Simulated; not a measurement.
# Cu2N2, PBE: a self-consistent calculation at fixed positions

Program: an electronic-structure code (development build), plane waves with its own PAW datasets. The cell is a known structure type with other elements put in, at an estimated volume. It was generated, and needn't be a real material.

## Input

Lengths are in Å, energies in eV and positions fractional. Keys for the starting density, mixing and convergence are left out.

```yaml
crystal:
  lattice:
    - [4.13551756, 2.06775878, 2.06775878]
    - [2.06775878, 4.13551756, 2.06775878]
    - [2.06775878, 2.06775878, 4.13551756]
  atoms:
    - { symbol: Cu, position: [0.0, 0.0, 0.0], spin: 2.0 }
    - { symbol: Cu, position: [0.5, 0.5, 0.5], spin: 2.0 }
    - { symbol: "N", position: [0.25, 0.25, 0.25] }
    - { symbol: "N", position: [0.75, 0.75, 0.75] }
kpoints:
  mp_grid: { grid: [7, 7, 7], shift: [0.0, 0.0, 0.0] }
magnetization:
  spin_polarized: true
scf:
  occupations: { method: fermi_dirac }
hamiltonian:
  pseudopotentials: { kind: paw }
  xc: pbe
basis:
  ecutwfc: 420
```

## Result

- Free energy: -14014.2091 eV per cell, -3503.5523 eV per atom (its zero depends on the PAW datasets)
- Energy extrapolated to zero smearing: -14014.1738 eV per cell
- Valence electrons: 48
- k-points at the start of the run: 44
- Spin: collinear, with every site's spin moment under 0.01 μB

Electrons near each atom are the smooth valence density's integral over a sphere (radii in Å: Cu 1.40, N 1.02). The spheres may overlap, only waves up to 11 Å⁻¹ are summed, and the values aren't ionic charges.

| Atom | Electrons |
|---|---|
| Cu 1 | 19.22 |
| Cu 2 | 19.22 |
| N 3 | 4.79 |
| N 4 | 4.79 |

Long-wave Fourier components of the smooth valence density, as its integral over the cell times exp(-iG·r), in electrons:

| h k l | d, Å | Re | Im |
|---|---|---|---|
| 0 1 1 | 2.388 | 20.3 | 0.00 |
| 1 0 1 | 2.388 | 20.3 | 0.00 |
| 1 1 0 | 2.388 | 20.3 | 0.00 |
| 2 2 2 | 2.388 | 20.3 | 0.00 |
| 1 1 2 | 2.068 | 27.5 | 0.00 |
| 1 2 1 | 2.068 | 27.5 | 0.00 |
| 2 1 1 | 2.068 | 27.5 | 0.00 |
| 0 1 -1 | 1.462 | 18.5 | 0.00 |
| 1 0 -1 | 1.462 | 18.5 | 0.00 |
| 1 -1 0 | 1.462 | 18.5 | 0.00 |
| 2 3 3 | 1.462 | 18.5 | 0.00 |
| 3 2 3 | 1.462 | 18.5 | 0.00 |
| 3 3 2 | 1.462 | 18.5 | 0.00 |
| 0 0 2 | 1.247 | 12.2 | 0.00 |

This state isn't known to be the ground state.
